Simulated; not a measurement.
# ZnP2Rb4, a composed functional: a self-consistent calculation at fixed positions

Program: an electronic-structure code (development build), plane waves with its own PAW datasets. The cell is a known structure type with other elements put in, at an estimated volume, with no exact symmetry. It was generated, and needn't be a real material.

## Input

Lengths are in Å, energies in eV and positions fractional. Keys for the starting density, mixing and convergence are left out.

```yaml
crystal:
  lattice:
    - [5.75227073, -0.09141074, -0.06658722]
    - [-2.95529941, 5.0952653, 0.02125001]
    - [-0.04950798, -3.38773267, 8.8969444]
  atoms:
    - { symbol: Zn, position: [0.9967, 0.983328, 0.008269] }
    - { symbol: P, position: [0.094984, 0.19303, 0.253147] }
    - { symbol: P, position: [0.899935, 0.837036, 0.752513] }
    - { symbol: Rb, position: [0.378566, 0.769819, 0.153559] }
    - { symbol: Rb, position: [0.59898, 0.209442, 0.824298] }
    - { symbol: Rb, position: [0.216486, 0.414209, 0.624197] }
    - { symbol: Rb, position: [0.792897, 0.596816, 0.381308] }
kpoints:
  mp_grid: { grid: [4, 4, 2], shift: [0.5, 0.5, 0.0] }
magnetization:
  spin_polarized: false
scf:
  occupations: { method: fermi_dirac }
  lower_state_search: "off"
hamiltonian:
  pseudopotentials: { kind: paw }
  xc: { exchange: b88, correlation: lda }
basis:
  ecutwfc: 420
```

## Result

- Free energy: -18202.4958 eV per cell, -2600.3565 eV per atom (its zero depends on the PAW datasets)
- Energy extrapolated to zero smearing: -18202.4954 eV per cell
- Valence electrons: 58
- k-points at the start of the run: 16
- Spin: not polarised

Electrons near each atom are the smooth valence density's integral over a sphere (radii in Å: Zn 1.40, P 1.39, Rb 1.40). The spheres may overlap, only waves up to 11 Å⁻¹ are summed, and the values aren't ionic charges.

| Atom | Electrons |
|---|---|
| Zn 1 | 11.46 |
| P 2 | 4.51 |
| P 3 | 4.45 |
| Rb 4 | 7.49 |
| Rb 5 | 7.49 |
| Rb 6 | 7.49 |
| Rb 7 | 7.48 |

Long-wave Fourier components of the smooth valence density, as its integral over the cell times exp(-iG·r), in electrons:

| h k l | d, Å | Re | Im |
|---|---|---|---|
| 0 0 1 | 8.887 | 7.99 | 0.18 |
| 1 -1 0 | 4.992 | 11.3 | -0.18 |
| 0 1 -1 | 4.964 | 10.5 | 1.10 |
| 1 0 0 | 4.828 | 9.70 | -0.46 |
| 0 1 0 | 4.712 | 5.11 | 1.27 |
| 1 -1 1 | 4.707 | 4.31 | -0.76 |
| 1 0 -1 | 4.657 | 5.66 | 0.99 |
| 0 0 2 | 4.444 | -2.50 | -1.60 |
| 1 -1 -1 | 4.068 | 0.64 | 0.11 |
| 0 1 -2 | 4.034 | 1.61 | 2.93 |
| 1 0 1 | 3.921 | 1.20 | -2.01 |
| 1 0 -2 | 3.661 | 24.6 | 0.31 |
| 0 1 1 | 3.656 | 24.3 | 1.80 |
| 1 -1 2 | 3.640 | 23.8 | -0.96 |

This state isn't known to be the ground state.
